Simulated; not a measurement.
# O6H6Ho2, a composed functional: a self-consistent calculation at fixed positions

Program: an electronic-structure code (development build), plane waves with its own PAW datasets. The cell is a known structure type with other elements put in, at an estimated volume. It was generated, and needn't be a real material.

## Input

Lengths are in Å, energies in eV and positions fractional. Keys for the starting density, mixing and convergence are left out.

```yaml
crystal:
  lattice:
    - [6.26849588, 0.0, 0.0]
    - [-3.13424794, 5.4286809, 0.0]
    - [0.0, 0.0, 3.54824231]
  atoms:
    - { symbol: O, position: [0.3958, 0.3116, 0.25] }
    - { symbol: O, position: [0.0842, 0.3958, 0.75] }
    - { symbol: O, position: [0.6884, 0.0842, 0.25] }
    - { symbol: O, position: [0.6042, 0.6884, 0.75] }
    - { symbol: O, position: [0.9158, 0.6042, 0.25] }
    - { symbol: O, position: [0.3116, 0.9158, 0.75] }
    - { symbol: H, position: [0.258456, 0.143656, 0.25] }
    - { symbol: H, position: [0.1148, 0.258456, 0.75] }
    - { symbol: H, position: [0.856344, 0.1148, 0.25] }
    - { symbol: H, position: [0.741544, 0.856344, 0.75] }
    - { symbol: H, position: [0.8852, 0.741544, 0.25] }
    - { symbol: H, position: [0.143656, 0.8852, 0.75] }
    - { symbol: Ho, position: [0.33333, 0.66667, 0.25] }
    - { symbol: Ho, position: [0.66666, 0.33333, 0.75] }
kpoints:
  mp_grid: { grid: [4, 4, 5], shift: [0.0, 0.0, 0.0] }
magnetization:
  spin_polarized: false
scf:
  occupations: { method: fermi_dirac }
  lower_state_search: "off"
hamiltonian:
  pseudopotentials: { kind: paw }
  xc: { exchange: { pbe: 0.44, slater: 0.56 }, correlation: pbe }
basis:
  ecutwfc: 420
```

## Result

- Free energy: -25740.7591 eV per cell, -1838.6256 eV per atom (its zero depends on the PAW datasets)
- Energy extrapolated to zero smearing: -25739.9990 eV per cell
- Valence electrons: 84
- k-points at the start of the run: 12
- Spin: not polarised

Electrons near each atom are the smooth valence density's integral over a sphere (radii in Å: O 0.95, H 0.66, Ho 1.40). The spheres may overlap, only waves up to 11 Å⁻¹ are summed, and the values aren't ionic charges.

| Atom | Electrons |
|---|---|
| O 1 | 5.81 |
| O 2 | 5.81 |
| O 3 | 5.81 |
| O 4 | 5.81 |
| O 5 | 5.81 |
| O 6 | 5.81 |
| H 7 | 1.04 |
| H 8 | 1.04 |
| H 9 | 1.04 |
| H 10 | 1.04 |
| H 11 | 1.04 |
| H 12 | 1.04 |
| Ho 13 | 18.87 |
| Ho 14 | 18.87 |

Long-wave Fourier components of the smooth valence density, as its integral over the cell times exp(-iG·r), in electrons:

| h k l | d, Å | Re | Im |
|---|---|---|---|
| 0 1 0 | 5.429 | -19.3 | 0.00 |
| 1 0 0 | 5.429 | -19.3 | 0.00 |
| 1 -1 0 | 5.429 | -19.3 | 0.00 |
| 1 1 0 | 3.134 | 16.7 | 0.00 |
| 1 -2 0 | 3.134 | 16.7 | 0.00 |
| 2 -1 0 | 3.134 | 16.7 | 0.00 |
| 0 1 1 | 2.970 | 15.4 | 0.00 |
| 0 1 -1 | 2.970 | -15.4 | 0.00 |
| 1 0 1 | 2.970 | -15.4 | 0.00 |
| 1 0 -1 | 2.970 | 15.4 | 0.00 |
| 1 -1 1 | 2.970 | 15.4 | 0.00 |
| 1 -1 -1 | 2.970 | -15.4 | 0.00 |
| 0 2 0 | 2.714 | -13.5 | 0.00 |
| 2 0 0 | 2.714 | -13.5 | 0.00 |

This state isn't known to be the ground state.
